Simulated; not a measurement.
# Cd4As6I2, RPBE with spin-orbit coupling: a self-consistent calculation at fixed positions

Program: an electronic-structure code (development build), plane waves with its own PAW datasets. The cell is a known structure type with other elements put in, at an estimated volume. It was generated, and needn't be a real material.

## Input

Lengths are in Å, energies in eV and positions fractional. Keys for the starting density, mixing and convergence are left out.

```yaml
crystal:
  lattice:
    - [4.27016, 4.835336, 0.0]
    - [4.27016, -4.835336, 0.0]
    - [1.325433, 0.0, -7.673472]
  atoms:
    - { symbol: Cd, position: [0.141, 0.859, 0.0] }
    - { symbol: Cd, position: [0.859, 0.141, 0.5] }
    - { symbol: Cd, position: [0.645, 0.355, 0.931] }
    - { symbol: Cd, position: [0.355, 0.645, 0.431] }
    - { symbol: As, position: [0.19, 0.104, 0.676] }
    - { symbol: As, position: [0.104, 0.19, 0.176] }
    - { symbol: As, position: [0.032, 0.452, 0.96] }
    - { symbol: As, position: [0.452, 0.032, 0.46] }
    - { symbol: As, position: [0.432, 0.344, 0.239] }
    - { symbol: As, position: [0.344, 0.432, 0.739] }
    - { symbol: I, position: [0.614, 0.866, 0.94] }
    - { symbol: I, position: [0.866, 0.614, 0.44] }
kpoints:
  mp_grid: { grid: [3, 3, 3], shift: [0.0, 0.0, 0.5] }
magnetization:
  noncollinear: true
  spin_orbit: true
scf:
  occupations: { method: fermi_dirac }
hamiltonian:
  pseudopotentials: { kind: paw_fr }
  xc: rpbe
basis:
  ecutwfc: 420
```

## Result

- Free energy: -77286.2048 eV per cell, -6440.5171 eV per atom (its zero depends on the PAW datasets)
- Energy extrapolated to zero smearing: -77286.2035 eV per cell
- Valence electrons: 204
- k-points at the start of the run: 10
- Spin: spinor wavefunctions, with every site's spin moment under 0.01 μB

Electrons near each atom are the smooth valence density's integral over a sphere (radii in Å: Cd 1.40, As 1.40, I 1.40). The spheres may overlap, only waves up to 11 Å⁻¹ are summed, and the values aren't ionic charges.

| Atom | Electrons |
|---|---|
| Cd 1 | 18.68 |
| Cd 2 | 18.68 |
| Cd 3 | 18.78 |
| Cd 4 | 18.78 |
| As 5 | 14.20 |
| As 6 | 14.20 |
| As 7 | 14.16 |
| As 8 | 14.16 |
| As 9 | 14.16 |
| As 10 | 14.16 |
| I 11 | 15.11 |
| I 12 | 15.11 |

Long-wave Fourier components of the smooth valence density, as its integral over the cell times exp(-iG·r), in electrons:

| h k l | d, Å | Re | Im |
|---|---|---|---|
| 0 1 0 | 6.348 | -4.36 | -23.3 |
| 1 0 0 | 6.348 | -4.36 | -23.3 |
| 0 1 1 | 5.232 | -5.51 | 1.25 |
| 1 0 1 | 5.232 | 5.51 | -1.25 |
| 1 -1 0 | 4.835 | 5.58 | 0.00 |
| 0 1 -1 | 4.609 | -9.70 | -1.69 |
| 1 0 -1 | 4.609 | 9.70 | 1.69 |
| 1 1 0 | 4.208 | 12.2 | -5.07 |
| 1 -1 1 | 4.091 | -0.71 | -19.9 |
| 1 -1 -1 | 4.091 | 0.71 | -19.9 |
| 0 0 2 | 3.837 | 52.0 | 29.5 |
| 0 1 2 | 3.488 | -8.94 | 8.18 |
| 1 0 2 | 3.488 | -8.94 | 8.18 |
| 0 2 0 | 3.174 | 4.02 | 2.13 |

This state isn't known to be the ground state.
